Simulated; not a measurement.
# GeCu4V6, PBE: a self-consistent calculation at fixed positions

Program: an electronic-structure code (development build), plane waves with its own PAW datasets. The system is an isolated atom, molecule or cluster in a periodic box.

## Input

Lengths are in Å, energies in eV and positions fractional. Keys for the starting density, mixing and convergence are left out.

```yaml
crystal:
  lattice:
    - [14.995975, 0.0, 0.0]
    - [0.0, 14.995975, 0.0]
    - [0.0, 0.0, 14.995975]
  atoms:
    - { symbol: Ge, position: [0.5, 0.5, 0.5] }
    - { symbol: Cu, position: [0.5, 0.355272303, 0.460959964] }
    - { symbol: Cu, position: [0.5, 0.5, 0.660143822] }
    - { symbol: V, position: [0.374662116, 0.427636152, 0.381764462] }
    - { symbol: Cu, position: [0.374649581, 0.57238556, 0.460959964] }
    - { symbol: V, position: [0.374662116, 0.427636152, 0.58094832] }
    - { symbol: V, position: [0.625362954, 0.427636152, 0.381764462] }
    - { symbol: Cu, position: [0.625350419, 0.57238556, 0.460959964] }
    - { symbol: V, position: [0.625362954, 0.427636152, 0.58094832] }
    - { symbol: V, position: [0.500012535, 0.644749408, 0.381764462] }
    - { symbol: V, position: [0.500012535, 0.644749408, 0.58094832] }
kpoints:
  mp_grid: { grid: [1, 1, 1], shift: [0.0, 0.0, 0.0] }
magnetization:
  spin_polarized: false
scf:
  occupations: { method: fermi_dirac }
  lower_state_search: "off"
hamiltonian:
  pseudopotentials: { kind: paw }
  xc: pbe
basis:
  ecutwfc: 420
```

## Result

- Free energy: -48240.7000 eV per cell, -4385.5182 eV per atom (its zero depends on the PAW datasets)
- Energy extrapolated to zero smearing: -48240.0890 eV per cell
- Valence electrons: 168
- k-points at the start of the run: 1
- Spin: not polarised

Electrons near each atom are the smooth valence density's integral over a sphere (radii in Å: Ge 1.40, Cu 1.40, V 1.40). The spheres may overlap, only waves up to 11 Å⁻¹ are summed, and the values aren't ionic charges.

| Atom | Electrons |
|---|---|
| Ge 1 | 13.67 |
| Cu 2 | 18.61 |
| Cu 3 | 18.57 |
| V 4 | 11.75 |
| Cu 5 | 18.60 |
| V 6 | 11.79 |
| V 7 | 11.75 |
| Cu 8 | 18.60 |
| V 9 | 11.79 |
| V 10 | 11.75 |
| V 11 | 11.79 |

Long-wave Fourier components of the smooth valence density, as its integral over the cell times exp(-iG·r), in electrons:

| h k l | d, Å | Re | Im |
|---|---|---|---|
| 0 0 1 | 14.996 | -140 | -4.99 |
| 0 1 0 | 14.996 | -139 | -0.48 |
| 1 0 0 | 14.996 | -139 | 0.01 |
| 0 1 1 | 10.604 | 115 | 0.92 |
| 0 1 -1 | 10.604 | 115 | -0.69 |
| 1 0 1 | 10.604 | 115 | 0.80 |
| 1 0 -1 | 10.604 | 115 | -0.81 |
| 1 1 0 | 10.604 | 114 | -0.87 |
| 1 -1 0 | 10.604 | 114 | 0.86 |
| 1 1 1 | 8.658 | -93.1 | 3.04 |
| 1 1 -1 | 8.658 | -93.9 | -2.64 |
| 1 -1 1 | 8.658 | -93.9 | 2.65 |
| 1 -1 -1 | 8.658 | -93.1 | -3.03 |
| 0 0 2 | 7.498 | 75.7 | 14.7 |

This state isn't known to be the ground state.
